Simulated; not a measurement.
# O6Cu4Ag4, PBE +U: a self-consistent calculation at fixed positions

Program: an electronic-structure code (development build), plane waves with its own PAW datasets. The cell matches entry 1509784 of the Crystallography Open Database, at 1.032 times its volume per atom.

## Input

Lengths are in Å, energies in eV and positions fractional. Keys for the starting density, mixing and convergence are left out.

```yaml
crystal:
  lattice:
    - [-2.9798966, 2.9798966, 5.41330872]
    - [2.9798966, -2.9798966, 5.41330872]
    - [2.9798966, 2.9798966, -5.41330872]
  atoms:
    - { symbol: O, position: [0.3869, 0.1369, 0.25] }
    - { symbol: O, position: [0.1369, 0.3869, 0.75] }
    - { symbol: O, position: [0.6131, 0.8631, 0.75] }
    - { symbol: O, position: [0.8631, 0.6131, 0.25] }
    - { symbol: O, position: [0.625, 0.375, 0.25] }
    - { symbol: O, position: [0.375, 0.625, 0.75] }
    - { symbol: Cu, position: [0.5, 0.5, 0.0] }
    - { symbol: Cu, position: [0.5, 0.0, 0.0] }
    - { symbol: Cu, position: [0.0, 0.5, 0.5] }
    - { symbol: Cu, position: [0.5, 0.5, 0.5] }
    - { symbol: Ag, position: [0.0, 0.0, 0.0] }
    - { symbol: Ag, position: [0.0, 0.5, 0.0] }
    - { symbol: Ag, position: [0.5, 0.0, 0.5] }
    - { symbol: Ag, position: [0.0, 0.0, 0.5] }
kpoints:
  mp_grid: { grid: [4, 4, 4], shift: [0.5, 0.5, 0.5] }
magnetization:
  spin_polarized: true
scf:
  occupations: { method: fermi_dirac }
hamiltonian:
  pseudopotentials: { kind: paw }
  xc: pbe
  hubbard:
    projectors: all-electron-ortho-atomic
    sites: [{ species: Cu, l: d, u_eff: 6.8 }]
basis:
  ecutwfc: 420
```

## Result

- Free energy: -60252.7644 eV per cell, -4303.7689 eV per atom (its zero depends on the PAW datasets)
- Energy extrapolated to zero smearing: -60252.7611 eV per cell
- Valence electrons: 188
- k-points at the start of the run: 20
- Spin: collinear
- Total spin moment of the cell: about 0.0 μB

Electrons near each atom are the smooth valence density's integral over a sphere (radii in Å: O 0.95, Cu 1.40, Ag 1.40). The spheres may overlap, only waves up to 11 Å⁻¹ are summed, and the values aren't ionic charges. The spin moments are the program's own, from other spheres that don't overlap.

| Atom | Electrons | Spin moment, μB |
|---|---|---|
| O 1 | 5.65 | 0.00 |
| O 2 | 5.65 | 0.00 |
| O 3 | 5.65 | 0.00 |
| O 4 | 5.65 | 0.00 |
| O 5 | 5.62 | 0.00 |
| O 6 | 5.62 | 0.00 |
| Cu 7 | 18.90 | -0.59 |
| Cu 8 | 18.90 | 0.59 |
| Cu 9 | 18.90 | 0.59 |
| Cu 10 | 18.90 | -0.59 |
| Ag 11 | 18.08 | 0.00 |
| Ag 12 | 18.08 | 0.00 |
| Ag 13 | 18.08 | 0.00 |
| Ag 14 | 18.08 | 0.00 |

Long-wave Fourier components of the smooth valence density, as its integral over the cell times exp(-iG·r), in electrons:

| h k l | d, Å | Re | Im |
|---|---|---|---|
| 0 1 0 | 5.221 | -10.4 | 0.00 |
| 0 1 -1 | 5.221 | 10.4 | 0.00 |
| 1 0 0 | 5.221 | -10.4 | 0.00 |
| 1 0 -1 | 5.221 | -10.4 | 0.00 |
| 0 2 -1 | 3.325 | 9.07 | 0.00 |
| 1 1 0 | 3.325 | -9.08 | 0.00 |
| 1 1 -2 | 3.325 | 9.08 | 0.00 |
| 2 0 -1 | 3.325 | -9.07 | 0.00 |
| 1 2 -2 | 3.087 | -0.04 | 0.00 |
| 1 2 -1 | 3.087 | -0.04 | 0.00 |
| 2 1 -2 | 3.087 | -0.04 | 0.00 |
| 2 1 -1 | 3.087 | 0.04 | 0.00 |
| 1 -1 1 | 2.980 | -26.4 | 0.00 |
| 1 -1 -1 | 2.980 | 26.4 | 0.00 |

This state isn't known to be the ground state.
